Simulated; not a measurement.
# Mo8S16Cd4, r2SCAN +U: a self-consistent calculation at fixed positions

Program: an electronic-structure code (development build), plane waves with its own PAW datasets. The cell is a crystal's, with a point defect. It was generated, and needn't be a real material.

## Input

Lengths are in Å, energies in eV and positions fractional. Keys for the starting density, mixing and convergence are left out.

```yaml
crystal:
  lattice:
    - [-5.569938, 0.145085, 5.394796]
    - [5.631821, 0.011861, 5.456679]
    - [-0.133224, 10.435507, 0.156946]
  atoms:
    - { symbol: Mo, position: [0.971638, 0.234058, 0.636887] }
    - { symbol: Mo, position: [0.497093, 0.759452, 0.110793] }
    - { symbol: Mo, position: [0.265088, 0.52088, 0.895293] }
    - { symbol: Mo, position: [0.768369, 0.029995, 0.359082] }
    - { symbol: S, position: [0.248374, 0.98199, 0.371054] }
    - { symbol: Mo, position: [0.754019, 0.490106, 0.884689] }
    - { symbol: Mo, position: [0.976219, 0.744622, 0.632903] }
    - { symbol: Mo, position: [0.480716, 0.220167, 0.113376] }
    - { symbol: Cd, position: [0.974084, 0.976591, 0.007082] }
    - { symbol: Cd, position: [0.50907, 0.495087, 0.487384] }
    - { symbol: Cd, position: [0.023279, 0.47686, 0.242413] }
    - { symbol: Cd, position: [0.502474, 0.986619, 0.757753] }
    - { symbol: S, position: [0.00278, 0.754877, 0.359925] }
    - { symbol: S, position: [0.451052, 0.24037, 0.850757] }
    - { symbol: Mo, position: [0.285633, 0.99014, 0.153657] }
    - { symbol: S, position: [0.71684, 0.510394, 0.632401] }
    - { symbol: S, position: [0.238476, 0.474805, 0.119966] }
    - { symbol: S, position: [0.748191, 0.997724, 0.635935] }
    - { symbol: S, position: [0.003902, 0.250016, 0.885258] }
    - { symbol: S, position: [0.539401, 0.745834, 0.348994] }
    - { symbol: S, position: [0.220138, 0.019056, 0.591263] }
    - { symbol: S, position: [0.758143, 0.513681, 0.134016] }
    - { symbol: S, position: [0.00652, 0.773365, 0.870547] }
    - { symbol: S, position: [0.506264, 0.240413, 0.378621] }
    - { symbol: S, position: [0.000317, 0.218996, 0.408935] }
    - { symbol: S, position: [0.50291, 0.742006, 0.873146] }
    - { symbol: S, position: [0.231869, 0.533694, 0.624307] }
    - { symbol: S, position: [0.757265, 0.983079, 0.144039] }
kpoints:
  mp_grid: { grid: [3, 3, 2], shift: [0.0, 0.5, 0.0] }
magnetization:
  spin_polarized: false
scf:
  occupations: { method: cold, width: 0.1591 }
  lower_state_search: "off"
hamiltonian:
  pseudopotentials: { kind: paw }
  xc: r2scan
  hubbard:
    projectors: all-electron-ortho-atomic
    sites: [{ species: Mo, l: d, u_eff: 0.78 }]
basis:
  ecutwfc: 500
```

## Result

- Free energy: -87292.4639 eV per cell, -3117.5880 eV per atom (its zero depends on the PAW datasets)
- Energy extrapolated to zero smearing: -87292.4666 eV per cell
- Valence electrons: 288
- k-points at the start of the run: 10
- Spin: not polarised

Electrons near each atom are the smooth valence density's integral over a sphere (radii in Å: Mo 1.40, S 1.32, Cd 1.40). The spheres may overlap, only waves up to 11 Å⁻¹ are summed, and the values aren't ionic charges.

| Atom | Electrons |
|---|---|
| Mo 1 | 12.26 |
| Mo 2 | 12.41 |
| Mo 3 | 12.23 |
| Mo 4 | 12.38 |
| S 5 | 5.30 |
| Mo 6 | 12.05 |
| Mo 7 | 12.13 |
| Mo 8 | 12.37 |
| Cd 9 | 19.27 |
| Cd 10 | 19.05 |
| Cd 11 | 19.13 |
| Cd 12 | 19.14 |
| S 13 | 5.17 |
| S 14 | 5.34 |
| Mo 15 | 12.90 |
| S 16 | 5.38 |
| S 17 | 5.69 |
| S 18 | 5.45 |
| S 19 | 5.28 |
| S 20 | 5.29 |
| S 21 | 5.22 |
| S 22 | 5.28 |
| S 23 | 5.48 |
| S 24 | 5.31 |
| S 25 | 5.43 |
| S 26 | 5.51 |
| S 27 | 5.23 |
| S 28 | 5.64 |

Eigenvalues of the Hubbard occupation matrices (for one spin):

- Mo 1 4d: 0.32 0.35 0.46 0.56 0.78
- Mo 2 4d: 0.35 0.41 0.54 0.58 0.62
- Mo 3 4d: 0.33 0.37 0.50 0.57 0.67
- Mo 4 4d: 0.32 0.38 0.41 0.57 0.77
- Mo 6 4d: 0.28 0.38 0.46 0.57 0.77
- Mo 7 4d: 0.33 0.36 0.40 0.53 0.80
- Mo 8 4d: 0.31 0.46 0.54 0.56 0.61
- Mo 15 4d: 0.41 0.49 0.51 0.57 0.59

Long-wave Fourier components of the smooth valence density, as its integral over the cell times exp(-iG·r), in electrons:

| h k l | d, Å | Re | Im |
|---|---|---|---|
| 0 0 1 | 10.430 | 14.9 | -4.57 |
| 0 1 0 | 7.838 | 6.04 | 2.32 |
| 1 0 0 | 7.746 | -1.22 | 3.80 |
| 1 0 1 | 6.336 | -7.01 | -12.7 |
| 0 1 1 | 6.278 | 6.67 | 6.27 |
| 0 1 -1 | 6.254 | 13.8 | 6.84 |
| 1 0 -1 | 6.107 | 4.84 | -9.66 |
| 1 -1 0 | 5.599 | -0.13 | 5.98 |
| 1 1 0 | 5.424 | -0.15 | 2.37 |
| 0 0 2 | 5.215 | -3.35 | -11.9 |
| 1 -1 1 | 4.985 | -3.02 | -1.62 |
| 1 -1 -1 | 4.883 | -7.05 | -4.27 |
| 1 1 1 | 4.872 | -9.69 | 1.23 |
| 1 1 -1 | 4.755 | -10.1 | -5.56 |

This state isn't known to be the ground state.
